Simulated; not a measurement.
# NaScF2, RPBE: a self-consistent calculation at fixed positions

Program: an electronic-structure code (development build), plane waves with its own PAW datasets. The cell is a known structure type with other elements put in, at an estimated volume. It was generated, and needn't be a real material.

## Input

Lengths are in Å, energies in eV and positions fractional. Keys for the starting density, mixing and convergence are left out.

```yaml
crystal:
  lattice:
    - [3.262477, 0.0, 0.0]
    - [-1.631239, 2.825392, 0.0]
    - [0.0, -1.883591, 5.588595]
  atoms:
    - { symbol: Na, position: [0.5, 0.0, 0.5] }
    - { symbol: Sc, position: [0.0, 0.0, 0.0] }
    - { symbol: F, position: [0.262, 0.524, 0.786] }
    - { symbol: F, position: [0.738, 0.476, 0.214] }
kpoints:
  mp_grid: { grid: [6, 7, 3], shift: [0.0, 0.5, 0.5] }
magnetization:
  spin_polarized: false
scf:
  occupations: { method: cold, width: 0.1949 }
  lower_state_search: "off"
hamiltonian:
  pseudopotentials: { kind: paw }
  xc: rpbe
basis:
  ecutwfc: 420
```

## Result

- Free energy: -5252.5219 eV per cell, -1313.1305 eV per atom (its zero depends on the PAW datasets)
- Energy extrapolated to zero smearing: -5252.5203 eV per cell
- Valence electrons: 34
- k-points at the start of the run: 64
- Spin: not polarised

Electrons near each atom are the smooth valence density's integral over a sphere (radii in Å: Na 1.40, Sc 1.40, F 0.96). The spheres may overlap, only waves up to 11 Å⁻¹ are summed, and the values aren't ionic charges.

| Atom | Electrons |
|---|---|
| Na 1 | 8.39 |
| Sc 2 | 9.86 |
| F 3 | 6.75 |
| F 4 | 6.75 |

Long-wave Fourier components of the smooth valence density, as its integral over the cell times exp(-iG·r), in electrons:

| h k l | d, Å | Re | Im |
|---|---|---|---|
| 0 0 1 | 5.589 | 4.02 | 0.00 |
| 0 0 2 | 2.794 | 3.06 | 0.00 |
| 1 0 0 | 2.786 | -1.22 | 0.00 |
| 1 -1 0 | 2.786 | -1.22 | 0.00 |
| 0 1 -1 | 2.786 | -1.21 | 0.00 |
| 1 0 -1 | 2.677 | 2.04 | 0.00 |
| 1 -1 1 | 2.677 | 2.04 | 0.00 |
| 0 1 0 | 2.677 | 2.04 | 0.00 |
| 0 1 -2 | 2.343 | 19.8 | 0.00 |
| 1 0 1 | 2.343 | 19.8 | 0.00 |
| 1 -1 -1 | 2.343 | 19.8 | 0.00 |
| 0 1 1 | 2.161 | -4.12 | 0.00 |
| 1 0 -2 | 2.161 | -4.12 | 0.00 |
| 1 -1 2 | 2.161 | -4.12 | 0.00 |

This state isn't known to be the ground state.
